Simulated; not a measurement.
# O4Sr2In, PBE: a self-consistent calculation at fixed positions

Program: an electronic-structure code (development build), plane waves with its own PAW datasets. The cell is a known structure type with other elements put in, then strained and with its atoms displaced. It was generated, and needn't be a real material.

## Input

Lengths are in Å, energies in eV and positions fractional. Keys for the starting density, mixing and convergence are left out.

```yaml
crystal:
  lattice:
    - [0.02709, 4.050557, -0.007211]
    - [4.077183, 0.02709, -0.018129]
    - [2.080271, 2.050014, -6.247859]
  atoms:
    - { symbol: O, position: [0.201494, 0.162676, 0.645026] }
    - { symbol: O, position: [0.837671, 0.875457, 0.30774] }
    - { symbol: Sr, position: [0.357991, 0.347488, 0.311829] }
    - { symbol: Sr, position: [0.689332, 0.655188, 0.707282] }
    - { symbol: O, position: [0.024097, 0.5198, 0.002634] }
    - { symbol: O, position: [0.499433, 0.009055, 0.003879] }
    - { symbol: In, position: [0.016688, 0.986643, 0.974069] }
kpoints:
  mp_grid: { grid: [5, 5, 3], shift: [0.0, 0.5, 0.5] }
magnetization:
  spin_polarized: false
scf:
  occupations: { method: fermi_dirac }
  lower_state_search: "off"
hamiltonian:
  pseudopotentials: { kind: paw }
  xc: pbe
basis:
  ecutwfc: 420
```

## Result

- Free energy: -14958.7969 eV per cell, -2136.9710 eV per atom (its zero depends on the PAW datasets)
- Energy extrapolated to zero smearing: -14958.7190 eV per cell
- Valence electrons: 57
- k-points at the start of the run: 38
- Spin: not polarised

Electrons near each atom are the smooth valence density's integral over a sphere (radii in Å: O 0.95, Sr 1.40, In 1.40). The spheres may overlap, only waves up to 11 Å⁻¹ are summed, and the values aren't ionic charges.

| Atom | Electrons |
|---|---|
| O 1 | 5.70 |
| O 2 | 5.58 |
| Sr 3 | 8.23 |
| Sr 4 | 8.06 |
| O 5 | 5.73 |
| O 6 | 5.69 |
| In 7 | 12.37 |

Long-wave Fourier components of the smooth valence density, as its integral over the cell times exp(-iG·r), in electrons:

| h k l | d, Å | Re | Im |
|---|---|---|---|
| 0 0 1 | 6.235 | 11.7 | 0.97 |
| 0 1 1 | 3.885 | 5.51 | 3.17 |
| 0 1 0 | 3.865 | 8.52 | 0.33 |
| 1 0 1 | 3.856 | 7.32 | 1.61 |
| 1 0 0 | 3.848 | 7.09 | -1.41 |
| 0 0 2 | 3.118 | 4.26 | 1.64 |
| 0 1 2 | 2.924 | 6.52 | 0.53 |
| 1 0 2 | 2.906 | 6.30 | -2.70 |
| 0 1 -1 | 2.898 | 7.33 | 2.49 |
| 1 0 -1 | 2.896 | 7.14 | -1.08 |
| 1 1 1 | 2.893 | 16.1 | -0.09 |
| 1 -1 0 | 2.854 | 15.5 | -2.75 |
| 1 1 2 | 2.633 | -7.66 | 3.93 |
| 1 1 0 | 2.615 | -8.35 | 2.62 |

This state isn't known to be the ground state.
